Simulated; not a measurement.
# Mo6Se8Na, r2SCAN: a self-consistent calculation at fixed positions

Program: an electronic-structure code (development build), plane waves with its own PAW datasets. The cell is a crystal's, with a point defect. It was generated, and needn't be a real material.

## Input

Lengths are in Å, energies in eV and positions fractional. Keys for the starting density, mixing and convergence are left out.

```yaml
crystal:
  lattice:
    - [4.899852, 2.771109, 3.998125]
    - [-4.818806, 2.748732, 3.914634]
    - [0.021145, -5.616188, 4.02455]
  atoms:
    - { symbol: Mo, position: [0.429083, 0.572332, 0.223627] }
    - { symbol: Mo, position: [0.242145, 0.43096, 0.55925] }
    - { symbol: Mo, position: [0.554721, 0.234745, 0.413589] }
    - { symbol: Mo, position: [0.566819, 0.421511, 0.756161] }
    - { symbol: Mo, position: [0.770368, 0.584803, 0.425295] }
    - { symbol: Se, position: [0.441349, 0.778535, 0.578449] }
    - { symbol: Na, position: [0.984722, 0.996747, 0.003476] }
    - { symbol: Se, position: [0.744844, 0.388054, 0.10688] }
    - { symbol: Se, position: [0.108946, 0.758562, 0.348562] }
    - { symbol: Se, position: [0.378765, 0.1018, 0.771119] }
    - { symbol: Se, position: [0.233348, 0.622475, 0.855583] }
    - { symbol: Se, position: [0.890817, 0.253497, 0.626893] }
    - { symbol: Se, position: [0.616559, 0.890388, 0.273928] }
    - { symbol: Mo, position: [0.221851, 0.225404, 0.228301] }
    - { symbol: Se, position: [0.766914, 0.771624, 0.776924] }
kpoints:
  mp_grid: { grid: [3, 3, 3], shift: [0.5, 0.0, 0.5] }
magnetization:
  spin_polarized: false
scf:
  occupations: { method: fermi_dirac }
  lower_state_search: "off"
hamiltonian:
  pseudopotentials: { kind: paw }
  xc: r2scan
basis:
  ecutwfc: 500
```

## Result

- Free energy: -75117.7106 eV per cell, -5007.8474 eV per atom (its zero depends on the PAW datasets)
- Energy extrapolated to zero smearing: -75117.5535 eV per cell
- Valence electrons: 221
- k-points at the start of the run: 14
- Spin: not polarised

Electrons near each atom are the smooth valence density's integral over a sphere (radii in Å: Mo 1.40, Se 1.40, Na 1.40). The spheres may overlap, only waves up to 11 Å⁻¹ are summed, and the values aren't ionic charges.

| Atom | Electrons |
|---|---|
| Mo 1 | 12.65 |
| Mo 2 | 12.73 |
| Mo 3 | 12.72 |
| Mo 4 | 12.67 |
| Mo 5 | 12.64 |
| Se 6 | 15.13 |
| Na 7 | 8.33 |
| Se 8 | 15.14 |
| Se 9 | 15.06 |
| Se 10 | 15.08 |
| Se 11 | 15.14 |
| Se 12 | 15.06 |
| Se 13 | 15.28 |
| Mo 14 | 12.41 |
| Se 15 | 15.01 |

Long-wave Fourier components of the smooth valence density, as its integral over the cell times exp(-iG·r), in electrons:

| h k l | d, Å | Re | Im |
|---|---|---|---|
| 0 0 1 | 6.909 | -29.6 | 2.84 |
| 1 0 0 | 6.904 | -31.2 | 1.67 |
| 0 1 0 | 6.790 | -25.9 | 6.67 |
| 1 0 1 | 4.916 | 15.9 | 0.11 |
| 1 -1 0 | 4.859 | 2.45 | 0.18 |
| 0 1 1 | 4.854 | 9.05 | -3.31 |
| 1 0 -1 | 4.851 | 7.41 | 2.57 |
| 0 1 -1 | 4.831 | 3.75 | -2.98 |
| 1 1 0 | 4.823 | 7.38 | -1.07 |
| 1 -1 1 | 3.986 | 7.02 | -9.16 |
| 1 1 1 | 3.978 | 12.8 | 0.02 |
| 1 -1 -1 | 3.963 | 16.9 | -6.16 |
| 1 1 -1 | 3.932 | 11.7 | 5.16 |
| 0 0 2 | 3.454 | -34.5 | 4.35 |

This state isn't known to be the ground state.
